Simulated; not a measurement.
# N4Nb4Cr4, PBE: a self-consistent calculation at fixed positions

Program: an electronic-structure code (development build), plane waves with its own PAW datasets. The cell is disordered. It was generated, and needn't be a real material.

## Input

Lengths are in Å, energies in eV and positions fractional. Keys for the starting density, mixing and convergence are left out.

```yaml
crystal:
  lattice:
    - [5.910323, 0.031595, 0.473188]
    - [0.318174, 5.035059, 1.053645]
    - [0.808654, -0.502079, 5.133789]
  atoms:
    - { symbol: "N", position: [0.813556, 0.347585, 0.295331] }
    - { symbol: "N", position: [0.391529, 0.512577, 0.973447] }
    - { symbol: "N", position: [0.243608, 0.92401, 0.212335] }
    - { symbol: "N", position: [0.415089, 0.046246, 0.413438] }
    - { symbol: Nb, position: [0.937271, 0.734825, 0.194049] }
    - { symbol: Nb, position: [0.18295, 0.649717, 0.691739] }
    - { symbol: Nb, position: [0.739912, 0.538822, 0.740272] }
    - { symbol: Nb, position: [0.867273, 0.043899, 0.602488] }
    - { symbol: Cr, position: [0.672561, 0.132678, 0.086059] }
    - { symbol: Cr, position: [0.447393, 0.938735, 0.839256] }
    - { symbol: Cr, position: [0.182033, 0.307321, 0.273555] }
    - { symbol: Cr, position: [0.502984, 0.650997, 0.267022] }
kpoints:
  mp_grid: { grid: [3, 4, 4], shift: [0.5, 0.5, 0.5] }
magnetization:
  spin_polarized: false
scf:
  occupations: { method: fermi_dirac }
  lower_state_search: "off"
hamiltonian:
  pseudopotentials: { kind: paw }
  xc: pbe
basis:
  ecutwfc: 420
```

## Result

- Free energy: -33250.9539 eV per cell, -2770.9128 eV per atom (its zero depends on the PAW datasets)
- Energy extrapolated to zero smearing: -33250.7429 eV per cell
- Valence electrons: 128
- k-points at the start of the run: 24
- Spin: not polarised

Electrons near each atom are the smooth valence density's integral over a sphere (radii in Å: N 1.02, Nb 1.40, Cr 1.40). The spheres may overlap, only waves up to 11 Å⁻¹ are summed, and the values aren't ionic charges.

| Atom | Electrons |
|---|---|
| N 1 | 4.89 |
| N 2 | 4.92 |
| N 3 | 4.91 |
| N 4 | 4.73 |
| Nb 5 | 11.75 |
| Nb 6 | 11.61 |
| Nb 7 | 11.67 |
| Nb 8 | 11.74 |
| Cr 9 | 13.95 |
| Cr 10 | 13.78 |
| Cr 11 | 13.96 |
| Cr 12 | 13.92 |

Long-wave Fourier components of the smooth valence density, as the integral over the cell of the density times exp(-iG·r), in electrons:

| h k l | d, Å | Re | Im |
|---|---|---|---|
| 1 0 0 | 5.757 | -9.36 | 3.54 |
| 0 1 0 | 5.110 | 2.12 | 9.78 |
| 0 0 1 | 5.053 | 5.10 | -13.4 |
| 1 0 1 | 4.308 | -18.5 | 2.16 |
| 1 1 0 | 3.937 | 0.23 | -0.61 |
| 0 1 1 | 3.788 | -7.09 | 4.44 |
| 1 -1 0 | 3.716 | -11.6 | 8.26 |
| 1 1 1 | 3.526 | -2.17 | 10.2 |
| 1 0 -1 | 3.434 | -7.77 | 4.57 |
| 0 1 -1 | 3.425 | 12.2 | -3.24 |
| 1 -1 1 | 3.103 | -4.12 | -16.9 |
| 1 -1 -1 | 2.896 | -13.8 | 10.5 |
| 2 0 0 | 2.879 | -4.88 | 4.26 |
| 1 1 -1 | 2.807 | -1.17 | 1.78 |

This state isn't known to be the ground state. Spin polarisation was switched off, and a magnetic state may lie much lower.
